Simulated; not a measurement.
# SeNi3, r2SCAN with spin-orbit coupling: a self-consistent calculation at fixed positions

Program: an electronic-structure code (development build), plane waves with its own PAW datasets. The cell is a known structure type with other elements put in, at an estimated volume. It was generated, and needn't be a real material.

## Input

Lengths are in Å, energies in eV and positions fractional. Keys for the starting density, mixing and convergence are left out.

```yaml
crystal:
  lattice:
    - [0.0, 0.0, 4.809496]
    - [2.752255, 0.0, 0.0]
    - [1.376128, 4.476869, -2.404748]
  atoms:
    - { symbol: Se, position: [0.981, 0.0, 0.0] }
    - { symbol: Ni, position: [0.5, 0.5, 0.0] }
    - { symbol: Ni, position: [0.062, 0.2455, 0.509] }
    - { symbol: Ni, position: [0.553, 0.7545, 0.491] }
kpoints:
  mp_grid: { grid: [4, 7, 4], shift: [0.0, 0.5, 0.5] }
magnetization:
  noncollinear: true
  spin_orbit: true
scf:
  occupations: { method: fermi_dirac, width: 0.0407 }
hamiltonian:
  pseudopotentials: { kind: paw_fr }
  xc: r2scan
basis:
  ecutwfc: 500
```

## Result

- Free energy: -23003.9626 eV per cell, -5750.9907 eV per atom (its zero depends on the PAW datasets)
- Energy extrapolated to zero smearing: -23003.9384 eV per cell
- Valence electrons: 70
- k-points at the start of the run: 112 (the crystal's symmetry wasn't imposed)
- Spin: spinor wavefunctions, with every site's spin moment under 0.01 μB

Electrons near each atom are the smooth valence density's integral over a sphere (radii in Å: Se 1.40, Ni 1.38). The spheres may overlap, only waves up to 11 Å⁻¹ are summed, and the values aren't ionic charges.

| Atom | Electrons |
|---|---|
| Se 1 | 14.96 |
| Ni 2 | 17.35 |
| Ni 3 | 17.33 |
| Ni 4 | 17.33 |

Long-wave Fourier components of the smooth valence density, as its integral over the cell times exp(-iG·r), in electrons:

| h k l | d, Å | Re | Im |
|---|---|---|---|
| 0 0 1 | 4.477 | -2.56 | 0.00 |
| 1 0 0 | 4.237 | -3.04 | 0.71 |
| 1 0 -1 | 4.237 | -3.04 | 0.71 |
| 0 1 1 | 2.631 | -2.10 | 0.00 |
| 0 1 0 | 2.631 | -2.10 | 0.00 |
| 1 0 1 | 2.536 | -2.10 | 3.13 |
| 1 0 -2 | 2.536 | -2.10 | 3.13 |
| 2 0 -1 | 2.405 | 2.98 | 18.0 |
| 1 1 0 | 2.389 | 12.6 | -21.3 |
| 1 -1 -1 | 2.389 | 12.6 | -21.3 |
| 0 0 2 | 2.238 | 42.9 | 0.00 |
| 2 0 0 | 2.119 | 35.5 | -12.6 |
| 2 0 -2 | 2.119 | 35.5 | -12.6 |
| 1 1 1 | 2.107 | 26.8 | 21.4 |

A later search on this cell and these settings reached a state 67 meV per atom lower, so the state above isn't the ground state.
